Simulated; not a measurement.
# Nd2Ge6Cr2, LDA: a self-consistent calculation at fixed positions

Program: an electronic-structure code (development build), plane waves with its own PAW datasets. The cell matches entry 4001998 of the Crystallography Open Database, at 1.049 times its volume per atom.

## Input

Lengths are in Å, energies in eV and positions fractional. Keys for the starting density, mixing and convergence are left out.

```yaml
crystal:
  lattice:
    - [6.224096, 0.0, 0.0]
    - [-3.112048, 5.390227, 0.0]
    - [0.0, 0.0, 5.782159]
  atoms:
    - { symbol: Nd, position: [0.3333, 0.6667, 0.75] }
    - { symbol: Nd, position: [0.6666, 0.3333, 0.25] }
    - { symbol: Ge, position: [0.19322, 0.3864, 0.25] }
    - { symbol: Ge, position: [0.80682, 0.19322, 0.75] }
    - { symbol: Ge, position: [0.6136, 0.80682, 0.25] }
    - { symbol: Ge, position: [0.80678, 0.6136, 0.75] }
    - { symbol: Ge, position: [0.19318, 0.80678, 0.25] }
    - { symbol: Ge, position: [0.3864, 0.19318, 0.75] }
    - { symbol: Cr, position: [0.0, 0.0, 0.0] }
    - { symbol: Cr, position: [0.0, 0.0, 0.5] }
kpoints:
  mp_grid: { grid: [4, 4, 3], shift: [0.0, 0.0, 0.5] }
magnetization:
  spin_polarized: false
scf:
  occupations: { method: fermi_dirac }
  lower_state_search: "off"
hamiltonian:
  pseudopotentials: { kind: paw }
  xc: lda
basis:
  ecutwfc: 420
```

## Result

- Free energy: -46229.7250 eV per cell, -4622.9725 eV per atom (its zero depends on the PAW datasets)
- Energy extrapolated to zero smearing: -46229.0676 eV per cell
- Valence electrons: 140
- k-points at the start of the run: 20
- Spin: not polarised

Electrons near each atom are the smooth valence density's integral over a sphere (radii in Å: Nd 1.40, Ge 1.40, Cr 1.40). The spheres may overlap, only waves up to 11 Å⁻¹ are summed, and the values aren't ionic charges.

| Atom | Electrons |
|---|---|
| Nd 1 | 11.62 |
| Nd 2 | 11.62 |
| Ge 3 | 13.07 |
| Ge 4 | 13.07 |
| Ge 5 | 13.07 |
| Ge 6 | 13.07 |
| Ge 7 | 13.07 |
| Ge 8 | 13.07 |
| Cr 9 | 13.52 |
| Cr 10 | 13.52 |

Long-wave Fourier components of the smooth valence density, as its integral over the cell times exp(-iG·r), in electrons:

| h k l | d, Å | Re | Im |
|---|---|---|---|
| 0 1 0 | 5.390 | 12.4 | 0.00 |
| 1 0 0 | 5.390 | 12.4 | 0.00 |
| 1 -1 0 | 5.390 | 12.4 | 0.00 |
| 0 1 1 | 3.943 | 11.9 | 0.00 |
| 0 1 -1 | 3.943 | -11.9 | 0.00 |
| 1 0 1 | 3.943 | -11.9 | 0.00 |
| 1 0 -1 | 3.943 | 11.9 | 0.00 |
| 1 -1 1 | 3.943 | 11.9 | 0.00 |
| 1 -1 -1 | 3.943 | -11.9 | 0.00 |
| 1 1 0 | 3.112 | 17.9 | 0.00 |
| 1 -2 0 | 3.112 | 17.9 | 0.00 |
| 2 -1 0 | 3.112 | 17.9 | 0.01 |
| 0 0 2 | 2.891 | -50.8 | 0.00 |
| 0 2 0 | 2.695 | -13.0 | 0.00 |

This state isn't known to be the ground state.
